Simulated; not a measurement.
# Si4La2, PBE: a self-consistent calculation at fixed positions

Program: an electronic-structure code (development build), plane waves with its own PAW datasets. The cell is a known structure type with other elements put in, at an estimated volume. It was generated, and needn't be a real material.

## Input

Lengths are in Å, energies in eV and positions fractional. Keys for the starting density, mixing and convergence are left out.

```yaml
crystal:
  lattice:
    - [0.0, 4.142023, 0.0]
    - [4.142023, 0.0, 0.0]
    - [2.071012, 2.071012, -6.825151]
  atoms:
    - { symbol: Si, position: [0.4167, 0.4167, 0.1666] }
    - { symbol: Si, position: [0.1667, 0.6667, 0.6666] }
    - { symbol: Si, position: [0.3333, 0.8333, 0.3334] }
    - { symbol: Si, position: [0.5833, 0.5833, 0.8334] }
    - { symbol: La, position: [0.0, 0.0, 0.0] }
    - { symbol: La, position: [0.75, 0.25, 0.5] }
kpoints:
  mp_grid: { grid: [5, 5, 3], shift: [0.5, 0.5, 0.5] }
magnetization:
  spin_polarized: false
scf:
  occupations: { method: fermi_dirac }
  lower_state_search: "off"
hamiltonian:
  pseudopotentials: { kind: paw }
  xc: pbe
basis:
  ecutwfc: 420
```

## Result

- Free energy: -15047.0000 eV per cell, -2507.8333 eV per atom (its zero depends on the PAW datasets)
- Energy extrapolated to zero smearing: -15046.9343 eV per cell
- Valence electrons: 38
- k-points at the start of the run: 24
- Spin: not polarised

Electrons near each atom are the smooth valence density's integral over a sphere (radii in Å: Si 1.40, La 1.40). The spheres may overlap, only waves up to 11 Å⁻¹ are summed, and the values aren't ionic charges.

| Atom | Electrons |
|---|---|
| Si 1 | 3.71 |
| Si 2 | 3.71 |
| Si 3 | 3.71 |
| Si 4 | 3.71 |
| La 5 | 8.36 |
| La 6 | 8.36 |

Long-wave Fourier components of the smooth valence density, as its integral over the cell times exp(-iG·r), in electrons:

| h k l | d, Å | Re | Im |
|---|---|---|---|
| 0 1 0 | 3.964 | 2.57 | -2.57 |
| 0 1 1 | 3.964 | 2.57 | 2.57 |
| 1 0 0 | 3.964 | 2.57 | 2.57 |
| 1 0 1 | 3.964 | 2.57 | -2.57 |
| 0 0 2 | 3.413 | 6.80 | 0.00 |
| 0 1 2 | 3.063 | 4.11 | -4.11 |
| 0 1 -1 | 3.063 | 4.11 | 4.11 |
| 1 0 2 | 3.063 | 4.11 | 4.11 |
| 1 0 -1 | 3.063 | 4.11 | -4.11 |
| 1 1 0 | 2.692 | 7.96 | 0.00 |
| 1 1 2 | 2.692 | 7.96 | 0.00 |
| 1 -1 1 | 2.692 | 7.97 | 0.00 |
| 1 -1 -1 | 2.692 | 7.97 | 0.00 |
| 0 1 3 | 2.280 | 2.69 | 2.69 |

This state isn't known to be the ground state.
